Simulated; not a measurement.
# Br2K2F8, a composed functional: a self-consistent calculation at fixed positions

Program: an electronic-structure code (development build), plane waves with its own PAW datasets. The cell is a known structure type with other elements put in, at an estimated volume, with no exact symmetry. It was generated, and needn't be a real material.

## Input

Lengths are in Å, energies in eV and positions fractional. Keys for the starting density, mixing and convergence are left out.

```yaml
crystal:
  lattice:
    - [0.0053541, 6.15443441, 0.00522047]
    - [6.14240703, 0.0053541, 0.004693]
    - [3.06962964, 3.07516559, -5.56650071]
  atoms:
    - { symbol: Br, position: [0.525099, 0.985801, 0.005581] }
    - { symbol: Br, position: [0.999755, 0.511685, 0.996044] }
    - { symbol: K, position: [0.795218, 0.764905, 0.490037] }
    - { symbol: K, position: [0.241431, 0.261769, 0.512318] }
    - { symbol: F, position: [0.529646, 0.007395, 0.231517] }
    - { symbol: F, position: [0.023869, 0.201535, 0.271228] }
    - { symbol: F, position: [0.235375, 0.721379, 0.265249] }
    - { symbol: F, position: [0.711442, 0.558851, 0.267735] }
    - { symbol: F, position: [0.948024, 0.769843, 0.775241] }
    - { symbol: F, position: [0.452141, 0.95765, 0.789749] }
    - { symbol: F, position: [0.289374, 0.455798, 0.726207] }
    - { symbol: F, position: [0.751427, 0.250308, 0.751236] }
kpoints:
  mp_grid: { grid: [4, 4, 3], shift: [0.0, 0.5, 0.5] }
magnetization:
  spin_polarized: false
scf:
  occupations: { method: gaussian, width: 0.0116 }
  lower_state_search: "off"
hamiltonian:
  pseudopotentials: { kind: paw }
  xc: { exchange: r2scan, correlation: pbe }
basis:
  ecutwfc: 500
```

## Result

- Free energy: -15143.0778 eV per cell, -1261.9231 eV per atom (its zero depends on the PAW datasets)
- Energy extrapolated to zero smearing: -15143.0778 eV per cell
- Valence electrons: 88
- k-points at the start of the run: 24
- Spin: not polarised

Electrons near each atom are the smooth valence density's integral over a sphere (radii in Å: Br 1.40, K 1.40, F 0.96). The spheres may overlap, only waves up to 11 Å⁻¹ are summed, and the values aren't ionic charges.

| Atom | Electrons |
|---|---|
| Br 1 | 7.74 |
| Br 2 | 6.08 |
| K 3 | 7.86 |
| K 4 | 7.86 |
| F 5 | 6.87 |
| F 6 | 6.67 |
| F 7 | 6.75 |
| F 8 | 6.63 |
| F 9 | 6.72 |
| F 10 | 6.78 |
| F 11 | 6.63 |
| F 12 | 6.80 |

Long-wave Fourier components of the smooth valence density, as its integral over the cell times exp(-iG·r), in electrons:

| h k l | d, Å | Re | Im |
|---|---|---|---|
| 0 0 1 | 5.571 | -4.20 | -0.24 |
| 1 0 0 | 5.391 | -0.15 | 0.77 |
| 1 0 1 | 5.383 | -3.60 | 1.50 |
| 0 1 0 | 5.383 | 2.20 | 2.88 |
| 0 1 1 | 5.376 | 7.42 | 1.53 |
| 1 1 1 | 4.351 | -16.6 | -1.89 |
| 1 -1 0 | 4.344 | -8.10 | 1.90 |
| 1 1 0 | 3.433 | -17.6 | 2.23 |
| 1 -1 -1 | 3.426 | -21.6 | -0.60 |
| 1 1 2 | 3.426 | -13.5 | 3.01 |
| 1 -1 1 | 3.425 | -17.7 | -1.27 |
| 1 0 -1 | 3.182 | -3.77 | 2.02 |
| 0 1 -1 | 3.180 | 0.37 | 2.47 |
| 1 0 2 | 3.178 | 0.99 | 2.14 |

This state isn't known to be the ground state.
